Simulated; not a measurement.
# O6PtNa2H6, r2SCAN: a self-consistent calculation at fixed positions

Program: an electronic-structure code (development build), plane waves with its own PAW datasets. The cell is a slab in vacuum. It was generated, and needn't be a real material.

## Input

Lengths are in Å, energies in eV and positions fractional. Keys for the starting density, mixing and convergence are left out.

```yaml
crystal:
  lattice:
    - [5.843491, 0.0, 0.0]
    - [2.781213, 7.057561, 0.0]
    - [0.0, 0.0, 13.171765]
  atoms:
    - { symbol: O, position: [0.824251, 0.074002, 0.121966] }
    - { symbol: O, position: [0.328871, 0.914348, 0.039593] }
    - { symbol: O, position: [0.177125, 0.300662, 0.235948] }
    - { symbol: O, position: [0.353259, 0.517326, 0.099036] }
    - { symbol: O, position: [0.861827, 0.68587, 0.183692] }
    - { symbol: O, position: [0.234942, 0.815573, 0.251582] }
    - { symbol: Pt, position: [0.099079, 0.797709, 0.109637] }
    - { symbol: Na, position: [0.495456, 0.980077, 0.199358] }
    - { symbol: Na, position: [0.69082, 0.619389, 0.024203] }
    - { symbol: H, position: [0.884376, 0.170907, 0.097662] }
    - { symbol: H, position: [0.533676, 0.436399, 0.228914] }
    - { symbol: H, position: [0.033663, 0.405799, 0.214564] }
    - { symbol: H, position: [0.30306, 0.421791, 0.126374] }
    - { symbol: H, position: [0.866055, 0.685768, 0.256022] }
    - { symbol: H, position: [0.149118, 0.184804, 0.011796] }
kpoints:
  mp_grid: { grid: [4, 3, 1], shift: [0.0, 0.0, 0.0] }
magnetization:
  spin_polarized: false
scf:
  occupations: { method: cold, width: 0.0262 }
  lower_state_search: "off"
hamiltonian:
  pseudopotentials: { kind: paw }
  xc: r2scan
basis:
  ecutwfc: 500
```

## Result

- Free energy: -19008.5537 eV per cell, -1267.2369 eV per atom (its zero depends on the PAW datasets)
- Energy extrapolated to zero smearing: -19008.5537 eV per cell
- Valence electrons: 78
- k-points at the start of the run: 7
- Spin: not polarised

Electrons near each atom are the smooth valence density's integral over a sphere (radii in Å: O 0.95, Pt 1.40, Na 1.40, H 0.66). The spheres may overlap, only waves up to 11 Å⁻¹ are summed, and the values aren't ionic charges.

| Atom | Electrons |
|---|---|
| O 1 | 5.74 |
| O 2 | 5.42 |
| O 3 | 5.68 |
| O 4 | 5.76 |
| O 5 | 5.83 |
| O 6 | 5.38 |
| Pt 7 | 16.85 |
| Na 8 | 8.26 |
| Na 9 | 8.14 |
| H 10 | 1.02 |
| H 11 | 0.35 |
| H 12 | 1.08 |
| H 13 | 1.10 |
| H 14 | 1.08 |
| H 15 | 0.40 |

Long-wave Fourier components of the smooth valence density, as its integral over the cell times exp(-iG·r), in electrons:

| h k l | d, Å | Re | Im |
|---|---|---|---|
| 0 0 1 | 13.172 | 45.1 | -51.4 |
| 0 1 0 | 7.058 | 7.97 | 25.9 |
| 0 0 2 | 6.586 | -5.36 | -44.3 |
| 0 1 1 | 6.221 | 17.5 | 11.0 |
| 0 1 -1 | 6.221 | -11.2 | 26.0 |
| 1 0 0 | 5.437 | 5.75 | -13.0 |
| 1 1 0 | 5.361 | 3.76 | 1.37 |
| 1 0 1 | 5.025 | -8.54 | -9.48 |
| 1 0 -1 | 5.025 | 13.9 | 2.09 |
| 1 1 1 | 4.965 | 13.5 | 0.31 |
| 1 1 -1 | 4.965 | 1.59 | -0.66 |
| 0 1 2 | 4.815 | 11.3 | -1.08 |
| 0 1 -2 | 4.815 | -21.6 | 11.6 |
| 0 0 3 | 4.391 | -14.2 | -11.0 |

This state isn't known to be the ground state.
